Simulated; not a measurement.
# Pd4Lu4Pb2, r2SCAN: a self-consistent calculation at fixed positions

Program: an electronic-structure code (development build), plane waves with its own PAW datasets. The cell is a slab in vacuum. It was generated, and needn't be a real material.

## Input

Lengths are in Å, energies in eV and positions fractional. Keys for the starting density, mixing and convergence are left out.

```yaml
crystal:
  lattice:
    - [3.589257, 0.0, 0.0]
    - [-0.150809, -7.690678, 0.0]
    - [0.0, 0.0, 23.7654864]
  atoms:
    - { symbol: Pd, position: [0.034071, 0.882124, 0.47883513] }
    - { symbol: Pd, position: [0.035898, 0.36736, 0.39956892] }
    - { symbol: Pd, position: [0.062463, 0.129715, 0.56049439] }
    - { symbol: Pd, position: [0.048599, 0.626385, 0.64233848] }
    - { symbol: Lu, position: [0.560629, 0.647044, 0.41025421] }
    - { symbol: Lu, position: [0.488356, 0.155958, 0.46890007] }
    - { symbol: Lu, position: [0.48009, 0.312098, 0.62243756] }
    - { symbol: Lu, position: [0.558429, 0.807493, 0.57265823] }
    - { symbol: Pb, position: [0.005361, 0.006347, 0.35766152] }
    - { symbol: Pb, position: [0.058649, 0.50517, 0.51820229] }
kpoints:
  mp_grid: { grid: [5, 3, 1], shift: [0.0, 0.5, 0.0] }
magnetization:
  spin_polarized: false
scf:
  occupations: { method: fermi_dirac }
  lower_state_search: "off"
hamiltonian:
  pseudopotentials: { kind: paw }
  xc: r2scan
efield:
  axis: 3
  dipole_correction: true
  amplitude: 0.035
basis:
  ecutwfc: 500
```

## Result

- Free energy: -110762.9862 eV per cell, -11076.2986 eV per atom (its zero depends on the PAW datasets)
- Energy extrapolated to zero smearing: -110762.8864 eV per cell
- Valence electrons: 200
- k-points at the start of the run: 8
- Spin: not polarised

Electrons near each atom are the smooth valence density's integral over a sphere (radii in Å: Pd 1.40, Lu 1.40, Pb 1.40). The spheres may overlap, only waves up to 11 Å⁻¹ are summed, and the values aren't ionic charges.

| Atom | Electrons |
|---|---|
| Pd 1 | 17.47 |
| Pd 2 | 17.30 |
| Pd 3 | 17.52 |
| Pd 4 | 17.23 |
| Lu 5 | 22.77 |
| Lu 6 | 22.95 |
| Lu 7 | 22.83 |
| Lu 8 | 22.84 |
| Pb 9 | 12.00 |
| Pb 10 | 12.15 |

Long-wave Fourier components of the smooth valence density, as its integral over the cell times exp(-iG·r), in electrons:

| h k l | d, Å | Re | Im |
|---|---|---|---|
| 0 0 1 | 23.765 | -168 | 8.53 |
| 0 0 2 | 11.883 | 89.6 | -10.1 |
| 0 0 3 | 7.922 | -8.44 | 3.08 |
| 0 1 0 | 7.691 | -0.79 | -1.87 |
| 0 1 1 | 7.317 | -3.47 | -6.82 |
| 0 1 -1 | 7.317 | -4.10 | 10.3 |
| 0 1 2 | 6.456 | 14.1 | 4.24 |
| 0 1 -2 | 6.456 | 15.8 | -6.54 |
| 0 0 4 | 5.941 | -39.0 | 7.89 |
| 0 1 3 | 5.518 | -25.9 | 9.53 |
| 0 1 -3 | 5.518 | -26.8 | -9.07 |
| 0 0 5 | 4.753 | 43.1 | -15.1 |
| 0 1 4 | 4.702 | 33.7 | -23.1 |
| 0 1 -4 | 4.702 | 28.3 | 22.6 |

This state isn't known to be the ground state.
